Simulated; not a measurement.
# BaTmAg2S4, revPBE: a self-consistent calculation at fixed positions

Program: an electronic-structure code (development build), plane waves with its own PAW datasets. The cell is a known structure type with other elements put in, at an estimated volume. It was generated, and needn't be a real material.

## Input

Lengths are in Å, energies in eV and positions fractional. Keys for the starting density, mixing and convergence are left out.

```yaml
crystal:
  lattice:
    - [-3.588612, 4.0871, 3.45115]
    - [3.588612, -4.0871, 3.45115]
    - [3.588612, 4.0871, -3.45115]
  atoms:
    - { symbol: Ba, position: [0.0, 0.0, 0.0] }
    - { symbol: Tm, position: [0.5, 0.0, 0.5] }
    - { symbol: Ag, position: [0.2041, 0.5, 0.7041] }
    - { symbol: Ag, position: [0.7959, 0.5, 0.2959] }
    - { symbol: S, position: [0.5335, 0.3959, 0.5262] }
    - { symbol: S, position: [0.8697, 0.0073, 0.4738] }
    - { symbol: S, position: [0.4665, 0.9927, 0.8624] }
    - { symbol: S, position: [0.1303, 0.6041, 0.1376] }
kpoints:
  mp_grid: { grid: [4, 4, 4], shift: [0.5, 0.5, 0.5] }
magnetization:
  spin_polarized: false
scf:
  occupations: { method: fermi_dirac }
  lower_state_search: "off"
hamiltonian:
  pseudopotentials: { kind: paw }
  xc: revpbe
basis:
  ecutwfc: 420
```

## Result

- Free energy: -37694.1341 eV per cell, -4711.7668 eV per atom (its zero depends on the PAW datasets)
- Energy extrapolated to zero smearing: -37693.8751 eV per cell
- Valence electrons: 95
- k-points at the start of the run: 17
- Spin: not polarised

Electrons near each atom are the smooth valence density's integral over a sphere (radii in Å: Ba 1.40, Tm 1.40, Ag 1.40, S 1.32). The spheres may overlap, only waves up to 11 Å⁻¹ are summed, and the values aren't ionic charges.

| Atom | Electrons |
|---|---|
| Ba 1 | 7.31 |
| Tm 2 | 21.27 |
| Ag 3 | 17.94 |
| Ag 4 | 17.94 |
| S 5 | 5.40 |
| S 6 | 5.40 |
| S 7 | 5.40 |
| S 8 | 5.40 |

Long-wave Fourier components of the smooth valence density, as its integral over the cell times exp(-iG·r), in electrons:

| h k l | d, Å | Re | Im |
|---|---|---|---|
| 0 0 1 | 5.393 | -25.8 | 0.00 |
| 1 -1 0 | 5.393 | -25.8 | 0.00 |
| 0 1 -1 | 5.274 | -6.56 | 0.00 |
| 1 0 0 | 5.274 | -6.56 | 0.00 |
| 0 1 0 | 4.975 | -4.46 | 0.00 |
| 1 0 -1 | 4.975 | -4.46 | 0.00 |
| 1 -1 1 | 4.087 | -9.78 | 0.00 |
| 1 -1 -1 | 3.589 | 39.4 | 0.00 |
| 1 1 -1 | 3.451 | 38.0 | 0.00 |
| 0 1 -2 | 3.158 | 41.2 | -8.94 |
| 1 0 1 | 3.158 | 41.2 | -8.94 |
| 1 -2 1 | 3.158 | 41.2 | -8.94 |
| 2 -1 0 | 3.158 | 41.2 | 8.94 |
| 0 1 1 | 2.967 | -3.97 | 5.63 |

This state isn't known to be the ground state.
